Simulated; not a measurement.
# Ni2LiSn, LDA: a self-consistent calculation at fixed positions

Program: an electronic-structure code (development build), plane waves with its own PAW datasets. The cell matches entry 7222889 of the Crystallography Open Database, at 1.049 times its volume per atom.

## Input

Lengths are in Å, energies in eV and positions fractional. Keys for the starting density, mixing and convergence are left out.

```yaml
crystal:
  lattice:
    - [0.0, 3.02973503, 3.02973503]
    - [3.02973503, 0.0, 3.02973503]
    - [3.02973503, 3.02973503, 0.0]
  atoms:
    - { symbol: Ni, position: [0.25, 0.25, 0.25] }
    - { symbol: Ni, position: [0.75, 0.75, 0.75] }
    - { symbol: Li, position: [0.5, 0.5, 0.5] }
    - { symbol: Sn, position: [0.0, 0.0, 0.0] }
kpoints:
  mp_grid: { grid: [5, 5, 5], shift: [0.0, 0.0, 0.0] }
magnetization:
  spin_polarized: false
scf:
  occupations: { method: gaussian, width: 0.0629 }
  lower_state_search: "off"
hamiltonian:
  pseudopotentials: { kind: paw }
  xc: lda
basis:
  ecutwfc: 420
```

## Result

- Free energy: -17628.9488 eV per cell, -4407.2372 eV per atom (its zero depends on the PAW datasets)
- Energy extrapolated to zero smearing: -17628.9434 eV per cell
- Valence electrons: 53
- k-points at the start of the run: 10
- Spin: not polarised

Electrons near each atom are the smooth valence density's integral over a sphere (radii in Å: Ni 1.38, Li 1.40, Sn 1.40). The spheres may overlap, only waves up to 11 Å⁻¹ are summed, and the values aren't ionic charges.

| Atom | Electrons |
|---|---|
| Ni 1 | 17.59 |
| Ni 2 | 17.59 |
| Li 3 | 3.13 |
| Sn 4 | 12.58 |

Long-wave Fourier components of the smooth valence density, as its integral over the cell times exp(-iG·r), in electrons:

| h k l | d, Å | Re | Im |
|---|---|---|---|
| 0 0 1 | 3.498 | 7.14 | 0.00 |
| 0 1 0 | 3.498 | 7.14 | 0.00 |
| 1 0 0 | 3.498 | 7.14 | 0.00 |
| 1 1 1 | 3.498 | 7.14 | 0.00 |
| 0 1 1 | 3.030 | -17.3 | 0.00 |
| 1 0 1 | 3.030 | -17.3 | 0.00 |
| 1 1 0 | 3.030 | -17.3 | 0.00 |
| 0 1 -1 | 2.142 | 29.3 | 0.00 |
| 1 0 -1 | 2.142 | 29.3 | 0.00 |
| 1 1 2 | 2.142 | 29.3 | 0.00 |
| 1 -1 0 | 2.142 | 29.3 | 0.00 |
| 1 2 1 | 2.142 | 29.3 | 0.00 |
| 2 1 1 | 2.142 | 29.3 | 0.00 |
| 0 1 2 | 1.827 | 3.14 | 0.00 |

This state isn't known to be the ground state.
